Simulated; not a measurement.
# As2Sr2Pb2, a composed functional: a self-consistent calculation at fixed positions

Program: an electronic-structure code (development build), plane waves with its own PAW datasets. The cell is a known structure type with other elements put in, at an estimated volume. It was generated, and needn't be a real material.

## Input

Lengths are in Å, energies in eV and positions fractional. Keys for the starting density, mixing and convergence are left out.

```yaml
crystal:
  lattice:
    - [4.734655, 0.0, 0.0]
    - [-2.367327, 4.100336, 0.0]
    - [0.0, 0.0, 8.837879]
  atoms:
    - { symbol: As, position: [0.3333, 0.6667, 0.25] }
    - { symbol: As, position: [0.6666, 0.3333, 0.75] }
    - { symbol: Sr, position: [0.0, 0.0, 0.0] }
    - { symbol: Sr, position: [0.0, 0.0, 0.5] }
    - { symbol: Pb, position: [0.3333, 0.6667, 0.75] }
    - { symbol: Pb, position: [0.6666, 0.3333, 0.25] }
kpoints:
  mp_grid: { grid: [5, 5, 2], shift: [0.0, 0.0, 0.5] }
magnetization:
  spin_polarized: false
scf:
  occupations: { method: fermi_dirac }
  lower_state_search: "off"
hamiltonian:
  pseudopotentials: { kind: paw }
  xc: { exchange: r2scan, correlation: pbe }
basis:
  ecutwfc: 500
```

## Result

- Free energy: -40678.7194 eV per cell, -6779.7866 eV per atom (its zero depends on the PAW datasets)
- Energy extrapolated to zero smearing: -40678.6738 eV per cell
- Valence electrons: 78
- k-points at the start of the run: 9
- Spin: not polarised

Electrons near each atom are the smooth valence density's integral over a sphere (radii in Å: As 1.40, Sr 1.40, Pb 1.40). The spheres may overlap, only waves up to 11 Å⁻¹ are summed, and the values aren't ionic charges.

| Atom | Electrons |
|---|---|
| As 1 | 14.13 |
| As 2 | 14.13 |
| Sr 3 | 7.99 |
| Sr 4 | 7.99 |
| Pb 5 | 12.19 |
| Pb 6 | 12.19 |

Long-wave Fourier components of the smooth valence density, as its integral over the cell times exp(-iG·r), in electrons:

| h k l | d, Å | Re | Im |
|---|---|---|---|
| 0 0 2 | 4.419 | -31.8 | 0.00 |
| 0 1 0 | 4.100 | -9.46 | 0.00 |
| 1 0 0 | 4.100 | -9.46 | -0.01 |
| 1 -1 0 | 4.100 | -9.46 | -0.01 |
| 0 1 1 | 3.720 | 4.06 | 0.00 |
| 0 1 -1 | 3.720 | -4.06 | 0.00 |
| 1 0 1 | 3.720 | -4.05 | 0.00 |
| 1 0 -1 | 3.720 | 4.05 | 0.00 |
| 1 -1 1 | 3.720 | 4.05 | 0.00 |
| 1 -1 -1 | 3.720 | -4.05 | 0.00 |
| 0 1 2 | 3.006 | 26.8 | 0.00 |
| 0 1 -2 | 3.006 | 26.8 | 0.00 |
| 1 0 2 | 3.006 | 26.8 | 0.01 |
| 1 0 -2 | 3.006 | 26.8 | 0.01 |

This state isn't known to be the ground state.
